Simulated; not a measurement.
# LuMn6Ge6, a composed functional: a self-consistent calculation at fixed positions

Program: an electronic-structure code (development build), plane waves with its own PAW datasets. The cell matches entry 1006096 of the Crystallography Open Database, at 0.979 times its volume per atom.

## Input

Lengths are in Å, energies in eV and positions fractional. Keys for the starting density, mixing and convergence are left out.

```yaml
crystal:
  lattice:
    - [5.17072566, 0.0, 0.0]
    - [-2.58536283, 4.47797591, 0.0]
    - [0.0, 0.0, 8.07094314]
  atoms:
    - { symbol: Lu, position: [0.0, 0.0, 0.0] }
    - { symbol: Mn, position: [0.5, 0.0, 0.248] }
    - { symbol: Mn, position: [0.5, 0.5, 0.248] }
    - { symbol: Mn, position: [0.0, 0.5, 0.248] }
    - { symbol: Mn, position: [0.0, 0.5, 0.752] }
    - { symbol: Mn, position: [0.5, 0.5, 0.752] }
    - { symbol: Mn, position: [0.5, 0.0, 0.752] }
    - { symbol: Ge, position: [0.3333, 0.6667, 0.5] }
    - { symbol: Ge, position: [0.6666, 0.3333, 0.5] }
    - { symbol: Ge, position: [0.3333, 0.6667, 0.0] }
    - { symbol: Ge, position: [0.6666, 0.3333, 0.0] }
    - { symbol: Ge, position: [0.0, 0.0, 0.344] }
    - { symbol: Ge, position: [0.0, 0.0, 0.656] }
kpoints:
  mp_grid: { grid: [4, 4, 3], shift: [0.0, 0.0, 0.0] }
magnetization:
  spin_polarized: false
scf:
  occupations: { method: cold, width: 0.057 }
  lower_state_search: "off"
hamiltonian:
  pseudopotentials: { kind: paw }
  xc:
    exchange: { pbe: { weight: 1.0, kappa: 0.873, mu: 0.2187 } }
    correlation: pbesol
basis:
  ecutwfc: 420
```

## Result

- Free energy: -63978.8653 eV per cell, -4921.4512 eV per atom (its zero depends on the PAW datasets)
- Energy extrapolated to zero smearing: -63978.8608 eV per cell
- Valence electrons: 199
- k-points at the start of the run: 14
- Spin: not polarised

Electrons near each atom are the smooth valence density's integral over a sphere (radii in Å: Lu 1.40, Mn 1.40, Ge 1.40). The spheres may overlap, only waves up to 11 Å⁻¹ are summed, and the values aren't ionic charges.

| Atom | Electrons |
|---|---|
| Lu 1 | 23.00 |
| Mn 2 | 14.89 |
| Mn 3 | 14.89 |
| Mn 4 | 14.89 |
| Mn 5 | 14.89 |
| Mn 6 | 14.89 |
| Mn 7 | 14.89 |
| Ge 8 | 13.14 |
| Ge 9 | 13.14 |
| Ge 10 | 13.35 |
| Ge 11 | 13.35 |
| Ge 12 | 13.08 |
| Ge 13 | 13.08 |

Long-wave Fourier components of the smooth valence density, as its integral over the cell times exp(-iG·r), in electrons:

| h k l | d, Å | Re | Im |
|---|---|---|---|
| 0 0 1 | 8.071 | 9.88 | 0.00 |
| 1 0 0 | 4.478 | -4.54 | -0.01 |
| 1 -1 0 | 4.478 | -4.54 | -0.01 |
| 0 1 0 | 4.478 | -4.52 | 0.00 |
| 0 0 2 | 4.035 | -16.7 | 0.00 |
| 1 0 1 | 3.916 | 7.01 | 0.00 |
| 1 0 -1 | 3.916 | 7.01 | 0.00 |
| 1 -1 1 | 3.916 | 7.01 | 0.00 |
| 1 -1 -1 | 3.916 | 7.01 | 0.00 |
| 0 1 1 | 3.916 | 7.01 | 0.00 |
| 0 1 -1 | 3.916 | 7.01 | 0.00 |
| 1 0 2 | 2.998 | 11.4 | -0.01 |
| 1 0 -2 | 2.998 | 11.4 | -0.01 |
| 1 -1 2 | 2.998 | 11.4 | -0.01 |

This state isn't known to be the ground state.
